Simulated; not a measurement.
# Gd3Au3Ag3, PBE: a self-consistent calculation at fixed positions

Program: an electronic-structure code (development build), plane waves with its own PAW datasets. The cell is a known structure type with other elements put in, at an estimated volume. It was generated, and needn't be a real material.

## Input

Lengths are in Å, energies in eV and positions fractional. Keys for the starting density, mixing and convergence are left out.

```yaml
crystal:
  lattice:
    - [7.18291695, 0.0, 0.0]
    - [-3.59145847, 6.22059035, 0.0]
    - [0.0, 0.0, 4.24445138]
  atoms:
    - { symbol: Gd, position: [0.41674, 0.0, 0.0], spin: 7.0 }
    - { symbol: Gd, position: [0.58326, 0.58326, 0.0], spin: 7.0 }
    - { symbol: Gd, position: [0.0, 0.41674, 0.0], spin: 7.0 }
    - { symbol: Au, position: [0.75131, 0.0, 0.5] }
    - { symbol: Au, position: [0.24869, 0.24869, 0.5] }
    - { symbol: Au, position: [0.0, 0.75131, 0.5] }
    - { symbol: Ag, position: [0.6667, 0.3333, 0.5] }
    - { symbol: Ag, position: [0.3333, 0.6667, 0.5] }
    - { symbol: Ag, position: [0.0, 0.0, 0.0] }
kpoints:
  mp_grid: { grid: [3, 3, 4], shift: [0.0, 0.0, 0.5] }
magnetization:
  spin_polarized: true
scf:
  occupations: { method: fermi_dirac }
hamiltonian:
  pseudopotentials: { kind: paw }
  xc: pbe
basis:
  ecutwfc: 420
```

## Result

- Free energy: -90220.3936 eV per cell, -10024.4882 eV per atom (its zero depends on the PAW datasets)
- Energy extrapolated to zero smearing: -90220.2373 eV per cell
- Valence electrons: 168
- k-points at the start of the run: 8
- Spin: collinear
- Total spin moment of the cell: about 22.1 μB

Electrons near each atom are the smooth valence density's integral over a sphere (radii in Å: Gd 1.40, Au 1.40, Ag 1.40). The spheres may overlap, only waves up to 11 Å⁻¹ are summed, and the values aren't ionic charges. The spin moments are the program's own, from other spheres that don't overlap.

| Atom | Electrons | Spin moment, μB |
|---|---|---|
| Gd 1 | 15.70 | 7.00 |
| Gd 2 | 15.70 | 7.00 |
| Gd 3 | 15.70 | 7.00 |
| Au 4 | 17.90 | 0.00 |
| Au 5 | 17.90 | 0.00 |
| Au 6 | 17.90 | 0.00 |
| Ag 7 | 18.29 | 0.02 |
| Ag 8 | 18.29 | 0.02 |
| Ag 9 | 18.27 | 0.03 |

Long-wave Fourier components of the smooth valence density, as its integral over the cell times exp(-iG·r), in electrons:

| h k l | d, Å | Re | Im |
|---|---|---|---|
| 1 0 0 | 6.221 | 5.84 | 0.00 |
| 0 1 0 | 6.221 | 5.84 | 0.00 |
| 1 -1 0 | 6.221 | 5.82 | 0.00 |
| 0 0 1 | 4.245 | -20.0 | 0.00 |
| 1 1 0 | 3.591 | 14.5 | 4.53 |
| 2 -1 0 | 3.591 | 14.5 | -4.53 |
| 1 -2 0 | 3.591 | 14.5 | 4.53 |
| 0 1 1 | 3.506 | 5.90 | 0.00 |
| 0 1 -1 | 3.506 | 5.90 | 0.00 |
| 1 0 1 | 3.506 | 5.90 | 0.00 |
| 1 0 -1 | 3.506 | 5.90 | 0.00 |
| 1 -1 1 | 3.506 | 5.91 | 0.00 |
| 1 -1 -1 | 3.506 | 5.91 | 0.00 |
| 2 0 0 | 3.110 | 9.32 | 0.00 |

This state isn't known to be the ground state.
